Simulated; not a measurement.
# ScBr4Al8, r2SCAN: a self-consistent calculation at fixed positions

Program: an electronic-structure code (development build), plane waves with its own PAW datasets. The cell is a known structure type with other elements put in, then strained and with its atoms displaced. It was generated, and needn't be a real material.

## Input

Lengths are in Å, energies in eV and positions fractional. Keys for the starting density, mixing and convergence are left out.

```yaml
crystal:
  lattice:
    - [0.133363, -0.037521, 5.521584]
    - [5.047029, -4.855549, 2.908853]
    - [4.76402, 4.705903, -2.67775]
  atoms:
    - { symbol: Sc, position: [0.030154, 0.984236, 0.037632] }
    - { symbol: Br, position: [0.503705, 0.000239, 0.489798] }
    - { symbol: Br, position: [0.499798, 0.49522, 0.995868] }
    - { symbol: Br, position: [0.977237, 0.009722, 0.492332] }
    - { symbol: Br, position: [0.99949, 0.491635, 0.991643] }
    - { symbol: Al, position: [0.521234, 0.793771, 0.797456] }
    - { symbol: Al, position: [0.291852, 0.178584, 0.766717] }
    - { symbol: Al, position: [0.50626, 0.238748, 0.204784] }
    - { symbol: Al, position: [0.6955, 0.791749, 0.200775] }
    - { symbol: Al, position: [5.8e-05, 0.313473, 0.334394] }
    - { symbol: Al, position: [0.363097, 0.675775, 0.375823] }
    - { symbol: Al, position: [0.004513, 0.675877, 0.667733] }
    - { symbol: Al, position: [0.63816, 0.356974, 0.681868] }
kpoints:
  mp_grid: { grid: [4, 3, 3], shift: [0.0, 0.5, 0.0] }
magnetization:
  spin_polarized: false
scf:
  occupations: { method: fermi_dirac }
  lower_state_search: "off"
hamiltonian:
  pseudopotentials: { kind: paw }
  xc: r2scan
basis:
  ecutwfc: 500
```

## Result

- Free energy: -17626.8215 eV per cell, -1355.9093 eV per atom (its zero depends on the PAW datasets)
- Energy extrapolated to zero smearing: -17626.7280 eV per cell
- Valence electrons: 63
- k-points at the start of the run: 19
- Spin: not polarised

Electrons near each atom are the smooth valence density's integral over a sphere (radii in Å: Sc 1.40, Br 1.40, Al 1.40). The spheres may overlap, only waves up to 11 Å⁻¹ are summed, and the values aren't ionic charges.

| Atom | Electrons |
|---|---|
| Sc 1 | 9.25 |
| Br 2 | 6.39 |
| Br 3 | 6.37 |
| Br 4 | 6.37 |
| Br 5 | 6.33 |
| Al 6 | 2.00 |
| Al 7 | 1.94 |
| Al 8 | 1.97 |
| Al 9 | 1.91 |
| Al 10 | 1.85 |
| Al 11 | 1.81 |
| Al 12 | 1.79 |
| Al 13 | 1.82 |

Long-wave Fourier components of the smooth valence density, as its integral over the cell times exp(-iG·r), in electrons:

| h k l | d, Å | Re | Im |
|---|---|---|---|
| 0 1 0 | 6.935 | 7.64 | 0.35 |
| 0 0 1 | 6.726 | 6.82 | -1.90 |
| 1 1 0 | 4.908 | 6.47 | -1.01 |
| 0 1 1 | 4.900 | -9.91 | -2.17 |
| 1 1 -1 | 4.799 | 6.13 | 1.22 |
| 0 1 -1 | 4.760 | -9.20 | 3.36 |
| 1 0 0 | 4.747 | 5.24 | -0.57 |
| 1 0 -1 | 4.713 | 5.98 | 0.21 |
| 1 2 0 | 3.530 | 6.05 | -0.13 |
| 0 2 0 | 3.467 | 16.6 | 1.69 |
| 1 2 -1 | 3.463 | 6.48 | 1.74 |
| 1 1 1 | 3.454 | 5.69 | -2.84 |
| 1 0 1 | 3.373 | 5.87 | -2.94 |
| 1 -1 -1 | 3.367 | 5.71 | -1.11 |

This state isn't known to be the ground state.
